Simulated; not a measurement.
# O7SrNb2Li2, r2SCAN: a self-consistent calculation at fixed positions

Program: an electronic-structure code (development build), plane waves with its own PAW datasets. The cell is strained, with displaced atoms. It was generated, and needn't be a real material.

## Input

Lengths are in Å, energies in eV and positions fractional. Keys for the starting density, mixing and convergence are left out.

```yaml
crystal:
  lattice:
    - [-2.796737, 2.772544, 0.002667]
    - [2.689785, -0.098235, 8.745262]
    - [2.784997, 2.760819, -0.060121]
  atoms:
    - { symbol: O, position: [0.292592, 0.567626, 0.72703] }
    - { symbol: O, position: [0.717376, 0.425104, 0.296045] }
    - { symbol: Sr, position: [0.991488, 0.996553, 0.001785] }
    - { symbol: O, position: [0.500804, 0.003545, 0.503219] }
    - { symbol: Nb, position: [0.390555, 0.773052, 0.611256] }
    - { symbol: Nb, position: [0.614083, 0.227332, 0.376913] }
    - { symbol: Li, position: [0.246532, 0.502312, 0.243116] }
    - { symbol: Li, position: [0.753075, 0.501214, 0.746382] }
    - { symbol: O, position: [0.104834, 0.212474, 0.387601] }
    - { symbol: O, position: [0.394044, 0.789492, 0.11336] }
    - { symbol: O, position: [0.892645, 0.789979, 0.60198] }
    - { symbol: O, position: [0.599857, 0.215912, 0.886392] }
kpoints:
  mp_grid: { grid: [5, 2, 5], shift: [0.5, 0.5, 0.5] }
magnetization:
  spin_polarized: false
scf:
  occupations: { method: fermi_dirac }
  lower_state_search: "off"
hamiltonian:
  pseudopotentials: { kind: paw }
  xc: r2scan
basis:
  ecutwfc: 500
```

## Result

- Free energy: -17088.7183 eV per cell, -1424.0599 eV per atom (its zero depends on the PAW datasets)
- Energy extrapolated to zero smearing: -17088.7183 eV per cell
- Valence electrons: 84
- k-points at the start of the run: 25
- Spin: not polarised

Electrons near each atom are the smooth valence density's integral over a sphere (radii in Å: O 0.95, Sr 1.40, Nb 1.40, Li 1.40). The spheres may overlap, only waves up to 11 Å⁻¹ are summed, and the values aren't ionic charges.

| Atom | Electrons |
|---|---|
| O 1 | 5.85 |
| O 2 | 5.91 |
| Sr 3 | 8.08 |
| O 4 | 5.86 |
| Nb 5 | 12.43 |
| Nb 6 | 12.71 |
| Li 7 | 3.21 |
| Li 8 | 3.22 |
| O 9 | 5.84 |
| O 10 | 5.85 |
| O 11 | 5.84 |
| O 12 | 5.85 |

Long-wave Fourier components of the smooth valence density, as the integral over the cell of the density times exp(-iG·r), in electrons:

| h k l | d, Å | Re | Im |
|---|---|---|---|
| 0 1 0 | 8.774 | 7.54 | -0.24 |
| 0 2 0 | 4.387 | -13.2 | 0.76 |
| 0 0 1 | 3.851 | -13.8 | -0.52 |
| 1 0 0 | 3.843 | -14.2 | 0.52 |
| 1 -1 0 | 3.841 | -13.6 | 0.23 |
| 0 1 1 | 3.801 | -14.0 | -0.40 |
| 0 1 -1 | 3.304 | 13.8 | 0.36 |
| 1 1 0 | 3.268 | 13.8 | 0.35 |
| 1 -2 0 | 3.265 | 14.5 | -0.56 |
| 0 2 1 | 3.211 | 13.7 | 0.76 |
| 0 3 0 | 2.925 | -13.7 | 0.46 |
| 1 -1 -1 | 2.790 | 8.59 | -0.21 |
| 1 0 1 | 2.766 | 8.45 | -1.21 |
| 1 0 -1 | 2.677 | 1.98 | -0.17 |

This state isn't known to be the ground state.
